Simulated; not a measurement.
# Ta2S4, a composed functional: a self-consistent calculation at fixed positions

Program: an electronic-structure code (development build), plane waves with its own PAW datasets. The cell is strained, with displaced atoms. It was generated, and needn't be a real material.

## Input

Lengths are in Å, energies in eV and positions fractional. Keys for the starting density, mixing and convergence are left out.

```yaml
crystal:
  lattice:
    - [-3.17999, -0.011955, 0.016072]
    - [1.535087, 0.089522, 10.772515]
    - [0.020617, 5.607184, 0.042173]
  atoms:
    - { symbol: Ta, position: [0.91708, 0.010243, 0.879906] }
    - { symbol: Ta, position: [0.498614, 0.013091, 0.412649] }
    - { symbol: S, position: [0.100385, 0.188209, 0.246722] }
    - { symbol: S, position: [0.581104, 0.191348, 0.734367] }
    - { symbol: S, position: [0.433971, 0.801887, 0.77484] }
    - { symbol: S, position: [0.944316, 0.814599, 0.244086] }
kpoints:
  mp_grid: { grid: [6, 2, 3], shift: [0.0, 0.0, 0.5] }
magnetization:
  spin_polarized: false
scf:
  occupations: { method: gaussian, width: 0.0271 }
  lower_state_search: "off"
hamiltonian:
  pseudopotentials: { kind: paw }
  xc: { exchange: { pbe: 0.39, rpbe: 0.61 }, correlation: vwn5 }
basis:
  ecutwfc: 420
```

## Result

- Free energy: -23737.3860 eV per cell, -3956.2310 eV per atom (its zero depends on the PAW datasets)
- Energy extrapolated to zero smearing: -23737.3846 eV per cell
- Valence electrons: 50
- k-points at the start of the run: 20
- Spin: not polarised

Electrons near each atom are the smooth valence density's integral over a sphere (radii in Å: Ta 1.40, S 1.32). The spheres may overlap, only waves up to 11 Å⁻¹ are summed, and the values aren't ionic charges.

| Atom | Electrons |
|---|---|
| Ta 1 | 10.97 |
| Ta 2 | 10.95 |
| S 3 | 5.24 |
| S 4 | 5.27 |
| S 5 | 5.07 |
| S 6 | 5.08 |

Long-wave Fourier components of the smooth valence density, as its integral over the cell times exp(-iG·r), in electrons:

| h k l | d, Å | Re | Im |
|---|---|---|---|
| 0 1 0 | 10.779 | 32.4 | -1.76 |
| 0 0 1 | 5.607 | -0.80 | 1.59 |
| 0 2 0 | 5.390 | 6.49 | -3.22 |
| 0 1 1 | 5.005 | -1.15 | 2.53 |
| 0 1 -1 | 4.943 | -1.02 | 0.14 |
| 0 2 1 | 3.916 | -1.02 | 2.05 |
| 0 2 -1 | 3.856 | -1.72 | 0.05 |
| 0 3 0 | 3.593 | 3.09 | -3.72 |
| 1 0 0 | 3.150 | -0.96 | 2.96 |
| 1 -1 0 | 3.141 | -0.80 | 2.93 |
| 0 3 1 | 3.046 | -0.62 | 1.70 |
| 0 3 -1 | 3.004 | -1.49 | -1.34 |
| 1 1 0 | 2.919 | -0.47 | 3.36 |
| 1 -2 0 | 2.897 | -0.55 | 2.73 |

This state isn't known to be the ground state.
